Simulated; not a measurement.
# Ba2KMoO6, PBE: a self-consistent calculation at fixed positions

Program: an electronic-structure code (development build), plane waves with its own PAW datasets. The cell is a known structure type with other elements put in, at an estimated volume. It was generated, and needn't be a real material.

## Input

Lengths are in Å, energies in eV and positions fractional. Keys for the starting density, mixing and convergence are left out.

```yaml
crystal:
  lattice:
    - [0.0, 4.241695, 4.241695]
    - [4.241695, 0.0, 4.241695]
    - [4.241695, 4.241695, 0.0]
  atoms:
    - { symbol: Ba, position: [0.25, 0.25, 0.25] }
    - { symbol: Ba, position: [0.75, 0.75, 0.75] }
    - { symbol: K, position: [0.5, 0.5, 0.5] }
    - { symbol: Mo, position: [0.0, 0.0, 0.0], spin: 2.0 }
    - { symbol: O, position: [0.7568, 0.2432, 0.2432] }
    - { symbol: O, position: [0.2432, 0.7568, 0.2432] }
    - { symbol: O, position: [0.2432, 0.7568, 0.7568] }
    - { symbol: O, position: [0.7568, 0.2432, 0.7568] }
    - { symbol: O, position: [0.2432, 0.2432, 0.7568] }
    - { symbol: O, position: [0.7568, 0.7568, 0.2432] }
kpoints:
  mp_grid: { grid: [4, 4, 4], shift: [0.0, 0.0, 0.0] }
magnetization:
  spin_polarized: true
scf:
  occupations: { method: fermi_dirac }
hamiltonian:
  pseudopotentials: { kind: paw }
  xc: pbe
basis:
  ecutwfc: 420
```

## Result

- Free energy: -21800.7640 eV per cell, -2180.0764 eV per atom (its zero depends on the PAW datasets)
- Energy extrapolated to zero smearing: -21800.6575 eV per cell
- Valence electrons: 79
- k-points at the start of the run: 8
- Spin: collinear, with every site's spin moment under 0.01 μB

Electrons near each atom are the smooth valence density's integral over a sphere (radii in Å: Ba 1.40, K 1.40, Mo 1.40, O 0.95). The spheres may overlap, only waves up to 11 Å⁻¹ are summed, and the values aren't ionic charges.

| Atom | Electrons |
|---|---|
| Ba 1 | 7.33 |
| Ba 2 | 7.33 |
| K 3 | 8.58 |
| Mo 4 | 12.73 |
| O 5 | 5.58 |
| O 6 | 5.58 |
| O 7 | 5.58 |
| O 8 | 5.58 |
| O 9 | 5.58 |
| O 10 | 5.58 |

Long-wave Fourier components of the smooth valence density, as its integral over the cell times exp(-iG·r), in electrons:

| h k l | d, Å | Re | Im |
|---|---|---|---|
| 0 0 1 | 4.898 | 4.95 | 0.00 |
| 0 1 0 | 4.898 | 4.95 | 0.00 |
| 1 0 0 | 4.898 | 4.95 | 0.00 |
| 1 1 1 | 4.898 | 4.95 | 0.00 |
| 0 1 1 | 4.242 | 15.9 | 0.00 |
| 1 0 1 | 4.242 | 15.9 | 0.00 |
| 1 1 0 | 4.242 | 15.9 | 0.00 |
| 1 2 1 | 2.999 | 10.5 | 0.00 |
| 2 1 1 | 2.999 | 10.5 | 0.00 |
| 0 1 -1 | 2.999 | 10.5 | 0.00 |
| 1 0 -1 | 2.999 | 10.5 | 0.00 |
| 1 1 2 | 2.999 | 10.5 | 0.00 |
| 1 -1 0 | 2.999 | 10.5 | 0.00 |
| 0 1 2 | 2.558 | 1.54 | 0.00 |

This state isn't known to be the ground state.
